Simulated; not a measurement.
# O2I2Se, a composed functional: a self-consistent calculation at fixed positions

Program: an electronic-structure code (development build), plane waves with its own PAW datasets. The cell is a known structure type with other elements put in, at an estimated volume. It was generated, and needn't be a real material.

## Input

Lengths are in Å, energies in eV and positions fractional. Keys for the starting density, mixing and convergence are left out.

```yaml
crystal:
  lattice:
    - [1.988878, 3.444834, 0.0]
    - [-1.988878, 3.444834, 0.0]
    - [0.0, -2.296556, 9.478039]
  atoms:
    - { symbol: O, position: [0.3942, 0.3942, 0.1826] }
    - { symbol: O, position: [0.6058, 0.6058, 0.8174] }
    - { symbol: I, position: [0.7854, 0.7854, 0.3562] }
    - { symbol: I, position: [0.2146, 0.2146, 0.6438] }
    - { symbol: Se, position: [0.0, 0.0, 0.0] }
kpoints:
  mp_grid: { grid: [4, 4, 1], shift: [0, 0, 0] }
magnetization:
  spin_polarized: false
scf:
  occupations: { method: gaussian, width: 0.0418 }
hamiltonian:
  pseudopotentials: { kind: paw }
  xc: { exchange: pbesol, correlation: pbesol, exx: { coeff: 0.358 } }
basis:
  ecutwfc: 420
```

## Result

The hybrid ran on the mesh above. Its free energy and density were then corrected to a 5×5×2 mesh, by adding the change that a PBEsol run showed between the two meshes.

- Free energy: -21495.8687 eV per cell, -4299.1737 eV per atom (its zero depends on the PAW datasets)
- Valence electrons: 62
- k-points at the start of the run: 7
- Spin: not polarised

Electrons near each atom are the smooth valence density's integral over a sphere (radii in Å: O 0.95, I 1.40, Se 1.40). The spheres may overlap, only waves up to 11 Å⁻¹ are summed, and the values aren't ionic charges.

| Atom | Electrons |
|---|---|
| O 1 | 5.21 |
| O 2 | 5.21 |
| I 3 | 14.74 |
| I 4 | 14.74 |
| Se 5 | 14.12 |

Long-wave Fourier components of the smooth valence density, as its integral over the cell times exp(-iG·r), in electrons:

| h k l | d, Å | Re | Im |
|---|---|---|---|
| 0 0 1 | 9.478 | 0.29 | 0.00 |
| 0 0 2 | 4.739 | -0.03 | 0.00 |
| 0 1 0 | 3.420 | 8.90 | 0.00 |
| 1 0 0 | 3.420 | 8.90 | 0.00 |
| 1 1 -1 | 3.420 | 8.89 | 0.00 |
| 1 1 0 | 3.348 | -6.06 | 0.00 |
| 0 1 -1 | 3.348 | -6.06 | 0.00 |
| 1 0 -1 | 3.348 | -6.06 | 0.00 |
| 0 0 3 | 3.159 | 21.4 | 0.00 |
| 0 1 1 | 3.100 | 15.8 | 0.00 |
| 1 0 1 | 3.100 | 15.8 | 0.00 |
| 1 1 -2 | 3.100 | 15.8 | 0.00 |
| 1 1 1 | 2.946 | 36.6 | 0.00 |
| 0 1 -2 | 2.946 | 36.6 | 0.00 |

This state isn't known to be the ground state.
